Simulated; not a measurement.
# LiFeC4N4, r2SCAN: a self-consistent calculation at fixed positions

Program: an electronic-structure code (development build), plane waves with its own PAW datasets. The cell is a known structure type with other elements put in, at an estimated volume. It was generated, and needn't be a real material.

## Input

Lengths are in Å, energies in eV and positions fractional. Keys for the starting density, mixing and convergence are left out.

```yaml
crystal:
  lattice:
    - [5.634226, 0.0, 0.0]
    - [0.0, 5.634226, 0.0]
    - [0.0, 0.0, 5.634226]
  atoms:
    - { symbol: Li, position: [0.5, 0.5, 0.5] }
    - { symbol: Fe, position: [0.0, 0.0, 0.0] }
    - { symbol: C, position: [0.83314, 0.16686, 0.16686] }
    - { symbol: C, position: [0.16686, 0.16686, 0.83314] }
    - { symbol: C, position: [0.16686, 0.83314, 0.16686] }
    - { symbol: C, position: [0.83314, 0.83314, 0.83314] }
    - { symbol: "N", position: [0.7129, 0.2871, 0.2871] }
    - { symbol: "N", position: [0.2871, 0.2871, 0.7129] }
    - { symbol: "N", position: [0.2871, 0.7129, 0.2871] }
    - { symbol: "N", position: [0.7129, 0.7129, 0.7129] }
kpoints:
  mp_grid: { grid: [3, 3, 3], shift: [0.0, 0.0, 0.0] }
magnetization:
  spin_polarized: false
scf:
  occupations: { method: fermi_dirac, width: 0.0406 }
  lower_state_search: "off"
hamiltonian:
  pseudopotentials: { kind: paw }
  xc: r2scan
basis:
  ecutwfc: 500
```

## Result

- Free energy: -7230.4437 eV per cell, -723.0444 eV per atom (its zero depends on the PAW datasets)
- Energy extrapolated to zero smearing: -7230.4036 eV per cell
- Valence electrons: 55
- k-points at the start of the run: 4
- Spin: not polarised

Electrons near each atom are the smooth valence density's integral over a sphere (radii in Å: Li 1.40, Fe 1.40, C 1.06, N 1.02). The spheres may overlap, only waves up to 11 Å⁻¹ are summed, and the values aren't ionic charges.

| Atom | Electrons |
|---|---|
| Li 1 | 3.07 |
| Fe 2 | 18.48 |
| C 3 | 4.94 |
| C 4 | 4.94 |
| C 5 | 4.94 |
| C 6 | 4.94 |
| N 7 | 5.23 |
| N 8 | 5.23 |
| N 9 | 5.23 |
| N 10 | 5.23 |

Long-wave Fourier components of the smooth valence density, as its integral over the cell times exp(-iG·r), in electrons:

| h k l | d, Å | Re | Im |
|---|---|---|---|
| 0 0 1 | 5.634 | 14.3 | 0.00 |
| 0 1 0 | 5.634 | 14.3 | 0.00 |
| 1 0 0 | 5.634 | 14.3 | 0.00 |
| 0 1 1 | 3.984 | 18.8 | 0.00 |
| 0 1 -1 | 3.984 | 18.8 | 0.00 |
| 1 0 1 | 3.984 | 18.8 | 0.00 |
| 1 0 -1 | 3.984 | 18.8 | 0.00 |
| 1 1 0 | 3.984 | 18.8 | 0.00 |
| 1 -1 0 | 3.984 | 18.8 | 0.00 |
| 1 1 1 | 3.253 | 11.0 | -19.5 |
| 1 1 -1 | 3.253 | 11.0 | 19.5 |
| 1 -1 1 | 3.253 | 11.0 | 19.5 |
| 1 -1 -1 | 3.253 | 11.0 | -19.5 |
| 0 0 2 | 2.817 | -2.55 | 0.00 |

This state isn't known to be the ground state.
